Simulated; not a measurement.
# NiAl15P16, r2SCAN: a self-consistent calculation at fixed positions

Program: an electronic-structure code (development build), plane waves with its own PAW datasets. The cell is a crystal's, with a point defect. It was generated, and needn't be a real material.

## Input

Lengths are in Å, energies in eV and positions fractional. Keys for the starting density, mixing and convergence are left out.

```yaml
crystal:
  lattice:
    - [-5.43438336, 5.43438336, 5.43438336]
    - [5.43438336, -5.43438336, 5.43438336]
    - [5.43438336, 5.43438336, -5.43438336]
  atoms:
    - { symbol: Ni, position: [0.0, 0.0, 0.0], spin: -1.0 }
    - { symbol: Al, position: [0.0, 0.25, 0.75] }
    - { symbol: Al, position: [0.0, 0.5, 0.5] }
    - { symbol: Al, position: [0.0, 0.75, 0.25] }
    - { symbol: Al, position: [0.25, 0.0, 0.75] }
    - { symbol: Al, position: [0.25, 0.25, 0.5] }
    - { symbol: Al, position: [0.25, 0.5, 0.25] }
    - { symbol: Al, position: [0.25, 0.75, 0.0] }
    - { symbol: Al, position: [0.5, 0.0, 0.5] }
    - { symbol: Al, position: [0.5, 0.25, 0.25] }
    - { symbol: Al, position: [0.5, 0.5, 0.0] }
    - { symbol: Al, position: [0.5, 0.75, 0.75] }
    - { symbol: Al, position: [0.75, 0.0, 0.25] }
    - { symbol: Al, position: [0.75, 0.25, 0.0] }
    - { symbol: Al, position: [0.75, 0.5, 0.75] }
    - { symbol: Al, position: [0.75, 0.75, 0.5] }
    - { symbol: P, position: [0.25004247, 0.25004247, 0.25004247] }
    - { symbol: P, position: [0.25, 0.5, 0.0] }
    - { symbol: P, position: [0.25, 0.75, 0.75] }
    - { symbol: P, position: [0.25, 0.0, 0.5] }
    - { symbol: P, position: [0.5, 0.25, 0.0] }
    - { symbol: P, position: [0.5, 0.5, 0.75] }
    - { symbol: P, position: [0.5, 0.75, 0.5] }
    - { symbol: P, position: [0.5, 0.0, 0.25] }
    - { symbol: P, position: [0.75, 0.25, 0.75] }
    - { symbol: P, position: [0.75, 0.5, 0.5] }
    - { symbol: P, position: [0.75, 0.75, 0.25] }
    - { symbol: P, position: [0.74995753, 0.0, 0.0] }
    - { symbol: P, position: [0.0, 0.25, 0.5] }
    - { symbol: P, position: [0.0, 0.5, 0.25] }
    - { symbol: P, position: [0.0, 0.74995753, 0.0] }
    - { symbol: P, position: [0.0, 0.0, 0.74995753] }
kpoints:
  mp_grid: { grid: [3, 3, 3], shift: [0.0, 0.0, 0.0] }
magnetization:
  spin_polarized: true
scf:
  occupations: { method: gaussian, width: 0.095 }
  lower_state_search: "off"
hamiltonian:
  pseudopotentials: { kind: paw }
  xc: r2scan
basis:
  ecutwfc: 500
```

## Result

- Free energy: -26119.2783 eV per cell, -816.2274 eV per atom (its zero depends on the PAW datasets)
- Valence electrons: 143
- Spin: collinear
- Total spin moment of the cell: about -3.0 μB

Electrons near each atom are the smooth valence density's integral over a sphere (radii in Å: Ni 1.38, Al 1.40, P 1.39). The spheres may overlap, only waves up to 11 Å⁻¹ are summed, and the values aren't ionic charges. The spin moments are the program's own, from other spheres that don't overlap.

| Atom | Electrons | Spin moment, μB |
|---|---|---|
| Ni 1 | 17.51 | -1.37 |
| Al 2 | 2.34 | 0.00 |
| Al 3 | 2.35 | -0.01 |
| Al 4 | 2.34 | 0.00 |
| Al 5 | 2.34 | 0.00 |
| Al 6 | 2.34 | 0.00 |
| Al 7 | 2.34 | 0.00 |
| Al 8 | 2.34 | 0.00 |
| Al 9 | 2.35 | -0.01 |
| Al 10 | 2.34 | 0.00 |
| Al 11 | 2.35 | -0.01 |
| Al 12 | 2.34 | 0.00 |
| Al 13 | 2.34 | 0.00 |
| Al 14 | 2.34 | 0.00 |
| Al 15 | 2.34 | 0.00 |
| Al 16 | 2.34 | 0.00 |
| P 17 | 4.74 | -0.13 |
| P 18 | 4.82 | -0.01 |
| P 19 | 4.82 | -0.01 |
| P 20 | 4.82 | -0.01 |
| P 21 | 4.82 | -0.01 |
| P 22 | 4.82 | -0.01 |
| P 23 | 4.82 | -0.01 |
| P 24 | 4.82 | -0.01 |
| P 25 | 4.82 | -0.01 |
| P 26 | 4.82 | -0.01 |
| P 27 | 4.82 | -0.01 |
| P 28 | 4.74 | -0.13 |
| P 29 | 4.82 | -0.01 |
| P 30 | 4.82 | -0.01 |
| P 31 | 4.74 | -0.13 |
| P 32 | 4.74 | -0.13 |

Long-wave Fourier components of the smooth valence density, as its integral over the cell times exp(-iG·r), in electrons:

| h k l | d, Å | Re | Im |
|---|---|---|---|
| 0 0 1 | 7.685 | 14.8 | 0.00 |
| 0 1 0 | 7.685 | 14.8 | 0.00 |
| 0 1 -1 | 7.685 | 14.8 | 0.00 |
| 1 0 0 | 7.685 | 14.8 | 0.00 |
| 1 0 -1 | 7.685 | 14.8 | 0.00 |
| 1 -1 0 | 7.685 | 14.8 | 0.00 |
| 1 1 -1 | 5.434 | 14.5 | 0.00 |
| 1 -1 1 | 5.434 | 14.5 | 0.00 |
| 1 -1 -1 | 5.434 | 14.5 | 0.00 |
| 0 1 1 | 4.437 | 14.2 | -0.03 |
| 0 1 -2 | 4.437 | 14.2 | -0.03 |
| 0 2 -1 | 4.437 | 14.2 | 0.03 |
| 1 0 1 | 4.437 | 14.2 | -0.03 |
| 1 0 -2 | 4.437 | 14.2 | -0.03 |

This state isn't known to be the ground state.
